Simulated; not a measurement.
# Pb6GdTb, r2SCAN: a self-consistent calculation at fixed positions

Program: an electronic-structure code (development build), plane waves with its own PAW datasets. The cell is a crystal's, with a point defect. It was generated, and needn't be a real material.

## Input

Lengths are in Å, energies in eV and positions fractional. Keys for the starting density, mixing and convergence are left out.

```yaml
crystal:
  lattice:
    - [9.60644, -0.01015, -0.085959]
    - [-0.005075, 4.795287, -0.135709]
    - [-0.042979, -0.135709, 4.848094]
  atoms:
    - { symbol: Pb, position: [0.001174, 0.497624, 0.564331] }
    - { symbol: Pb, position: [0.470826, 0.469534, 0.457697] }
    - { symbol: Pb, position: [0.235707, 0.059913, 0.572418] }
    - { symbol: Pb, position: [0.754049, 0.040885, 0.432525] }
    - { symbol: Pb, position: [0.260368, 0.412736, 0.973743] }
    - { symbol: Pb, position: [0.739198, 0.547367, 0.931508] }
    - { symbol: Gd, position: [0.991131, 0.964637, 0.916129] }
    - { symbol: Tb, position: [0.492864, 0.017195, 0.037258] }
kpoints:
  mp_grid: { grid: [2, 4, 4], shift: [0.0, 0.0, 0.5] }
magnetization:
  spin_polarized: false
scf:
  occupations: { method: fermi_dirac }
  lower_state_search: standard
hamiltonian:
  pseudopotentials: { kind: paw }
  xc: r2scan
basis:
  ecutwfc: 500
```

## Result

- Free energy: -90814.8099 eV per cell, -11351.8512 eV per atom (its zero depends on the PAW datasets)
- Energy extrapolated to zero smearing: -90814.6719 eV per cell
- Valence electrons: 121
- k-points at the start of the run: 16
- Spin: not polarised

Electrons near each atom are the smooth valence density's integral over a sphere (radii in Å: Pb 1.40, Gd 1.40, Tb 1.40). The spheres may overlap, only waves up to 11 Å⁻¹ are summed, and the values aren't ionic charges.

| Atom | Electrons |
|---|---|
| Pb 1 | 12.19 |
| Pb 2 | 12.14 |
| Pb 3 | 12.31 |
| Pb 4 | 12.09 |
| Pb 5 | 12.32 |
| Pb 6 | 12.10 |
| Gd 7 | 15.98 |
| Tb 8 | 16.88 |

Long-wave Fourier components of the smooth valence density, as its integral over the cell times exp(-iG·r), in electrons:

| h k l | d, Å | Re | Im |
|---|---|---|---|
| 1 0 0 | 9.605 | -1.02 | -2.26 |
| 0 0 1 | 4.842 | 7.71 | 11.5 |
| 2 0 0 | 4.803 | 7.38 | 5.16 |
| 0 1 0 | 4.790 | 8.59 | -9.74 |
| 1 0 -1 | 4.355 | -9.54 | -15.8 |
| 1 0 1 | 4.293 | 0.52 | 17.5 |
| 1 -1 0 | 4.291 | 10.5 | -4.69 |
| 1 1 0 | 4.281 | -9.18 | 7.39 |
| 0 1 -1 | 3.505 | 10.7 | 8.18 |
| 2 0 -1 | 3.441 | 4.42 | 1.32 |
| 2 -1 0 | 3.396 | 5.87 | -7.93 |
| 2 1 0 | 3.386 | 7.61 | 5.33 |
| 2 0 1 | 3.380 | 7.53 | -0.44 |
| 0 1 1 | 3.313 | 6.63 | 2.28 |

This state isn't known to be the ground state.
